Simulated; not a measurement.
# W4Te8, a composed functional: a self-consistent calculation at fixed positions

Program: an electronic-structure code (development build), plane waves with its own PAW datasets. The cell is a slab in vacuum. It was generated, and needn't be a real material.

## Input

Lengths are in Å, energies in eV and positions fractional. Keys for the starting density, mixing and convergence are left out.

```yaml
crystal:
  lattice:
    - [14.611059, 0.0, 0.0]
    - [-0.094954, -3.584065, 0.0]
    - [0.0, 0.0, 22.65464172]
  atoms:
    - { symbol: W, position: [0.99738, 0.94654, 0.57992509] }
    - { symbol: W, position: [0.494633, 0.477455, 0.56051161] }
    - { symbol: W, position: [0.003502, 0.537906, 0.39895136] }
    - { symbol: W, position: [0.502841, 0.974367, 0.46173294] }
    - { symbol: Te, position: [0.107162, 0.443961, 0.50533846] }
    - { symbol: Te, position: [0.605363, 0.885769, 0.62480095] }
    - { symbol: Te, position: [0.331833, 0.952217, 0.53287446] }
    - { symbol: Te, position: [0.855914, 0.460348, 0.60768541] }
    - { symbol: Te, position: [0.387977, 0.554685, 0.38553978] }
    - { symbol: Te, position: [0.890326, 0.027499, 0.46347276] }
    - { symbol: Te, position: [0.138437, 0.018958, 0.37519905] }
    - { symbol: Te, position: [0.638964, 0.502256, 0.47668145] }
kpoints:
  mp_grid: { grid: [2, 5, 1], shift: [0.5, 0.0, 0.0] }
magnetization:
  spin_polarized: false
scf:
  occupations: { method: cold, width: 0.0983 }
  lower_state_search: "off"
hamiltonian:
  pseudopotentials: { kind: paw }
  xc: { exchange: r2scan, correlation: pbesol }
efield:
  axis: 3
  dipole_correction: true
  amplitude: -0.128
basis:
  ecutwfc: 500
```

## Result

- Free energy: -97664.7092 eV per cell, -8138.7258 eV per atom (its zero depends on the PAW datasets)
- Energy extrapolated to zero smearing: -97664.7106 eV per cell
- Valence electrons: 184
- k-points at the start of the run: 5
- Spin: not polarised

Electrons near each atom are the smooth valence density's integral over a sphere (radii in Å: W 1.40, Te 1.40). The spheres may overlap, only waves up to 11 Å⁻¹ are summed, and the values aren't ionic charges.

| Atom | Electrons |
|---|---|
| W 1 | 11.99 |
| W 2 | 12.15 |
| W 3 | 12.16 |
| W 4 | 12.20 |
| Te 5 | 14.07 |
| Te 6 | 14.12 |
| Te 7 | 13.99 |
| Te 8 | 14.06 |
| Te 9 | 14.00 |
| Te 10 | 14.07 |
| Te 11 | 14.12 |
| Te 12 | 14.20 |

Long-wave Fourier components of the smooth valence density, as its integral over the cell times exp(-iG·r), in electrons:

| h k l | d, Å | Re | Im |
|---|---|---|---|
| 0 0 1 | 22.655 | -158 | -2.29 |
| 1 0 0 | 14.606 | 1.99 | -1.88 |
| 1 0 1 | 12.276 | -22.7 | -6.12 |
| 1 0 -1 | 12.276 | 21.7 | 8.98 |
| 0 0 2 | 11.327 | 95.4 | 2.67 |
| 1 0 2 | 8.951 | 24.9 | 9.36 |
| 1 0 -2 | 8.951 | -31.7 | -10.5 |
| 0 0 3 | 7.551 | -26.9 | -0.84 |
| 2 0 0 | 7.303 | 45.4 | -1.40 |
| 2 0 1 | 6.951 | -41.0 | -0.68 |
| 2 0 -1 | 6.951 | -38.3 | 1.16 |
| 1 0 3 | 6.708 | -4.94 | -5.65 |
| 1 0 -3 | 6.708 | 21.2 | 6.29 |
| 2 0 2 | 6.138 | 28.0 | 3.02 |

This state isn't known to be the ground state.
